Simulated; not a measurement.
# Sb2Ca4, a composed functional: a self-consistent calculation at fixed positions

Program: an electronic-structure code (development build), plane waves with its own PAW datasets. The cell is strained, with displaced atoms. It was generated, and needn't be a real material.

## Input

Lengths are in Å, energies in eV and positions fractional. Keys for the starting density, mixing and convergence are left out.

```yaml
crystal:
  lattice:
    - [0.022254, 4.595705, 0.047074]
    - [4.92185, 0.022254, 0.001883]
    - [2.468762, 2.226725, -8.272207]
  atoms:
    - { symbol: Sb, position: [0.127621, 0.145871, 0.732441] }
    - { symbol: Ca, position: [0.672665, 0.677068, 0.680962] }
    - { symbol: Ca, position: [0.32742, 0.343712, 0.348471] }
    - { symbol: Ca, position: [0.496941, 0.00815, 0.997612] }
    - { symbol: Ca, position: [0.003648, 0.501568, 0.998149] }
    - { symbol: Sb, position: [0.859934, 0.860816, 0.290705] }
kpoints:
  mp_grid: { grid: [4, 4, 2], shift: [0.5, 0.5, 0.0] }
magnetization:
  spin_polarized: false
scf:
  occupations: { method: gaussian, width: 0.0107 }
  lower_state_search: "off"
hamiltonian:
  pseudopotentials: { kind: paw }
  xc: { exchange: rpbe, correlation: pbe }
basis:
  ecutwfc: 420
```

## Result

- Free energy: -20276.1258 eV per cell, -3379.3543 eV per atom (its zero depends on the PAW datasets)
- Energy extrapolated to zero smearing: -20276.1258 eV per cell
- Valence electrons: 70
- k-points at the start of the run: 16
- Spin: not polarised

Electrons near each atom are the smooth valence density's integral over a sphere (radii in Å: Sb 1.40, Ca 1.40). The spheres may overlap, only waves up to 11 Å⁻¹ are summed, and the values aren't ionic charges.

| Atom | Electrons |
|---|---|
| Sb 1 | 13.23 |
| Ca 2 | 8.38 |
| Ca 3 | 8.35 |
| Ca 4 | 8.48 |
| Ca 5 | 8.45 |
| Sb 6 | 13.17 |

Long-wave Fourier components of the smooth valence density, as its integral over the cell times exp(-iG·r), in electrons:

| h k l | d, Å | Re | Im |
|---|---|---|---|
| 0 0 1 | 8.295 | 4.05 | 1.43 |
| 0 1 0 | 4.719 | 7.37 | -0.12 |
| 0 1 1 | 4.718 | 8.11 | -0.58 |
| 1 0 0 | 4.451 | 8.54 | 0.32 |
| 1 0 1 | 4.405 | 6.33 | -0.10 |
| 0 0 2 | 4.148 | -13.4 | 4.73 |
| 0 1 -1 | 3.678 | -5.59 | -0.88 |
| 0 1 2 | 3.675 | -5.35 | -0.45 |
| 1 0 -1 | 3.570 | -4.86 | -1.01 |
| 1 0 2 | 3.500 | -5.61 | -0.72 |
| 1 1 1 | 3.374 | 19.5 | -2.77 |
| 1 -1 0 | 3.343 | 19.5 | 1.61 |
| 1 1 0 | 3.143 | -20.6 | 0.67 |
| 1 -1 -1 | 3.116 | -19.8 | -1.48 |

This state isn't known to be the ground state.
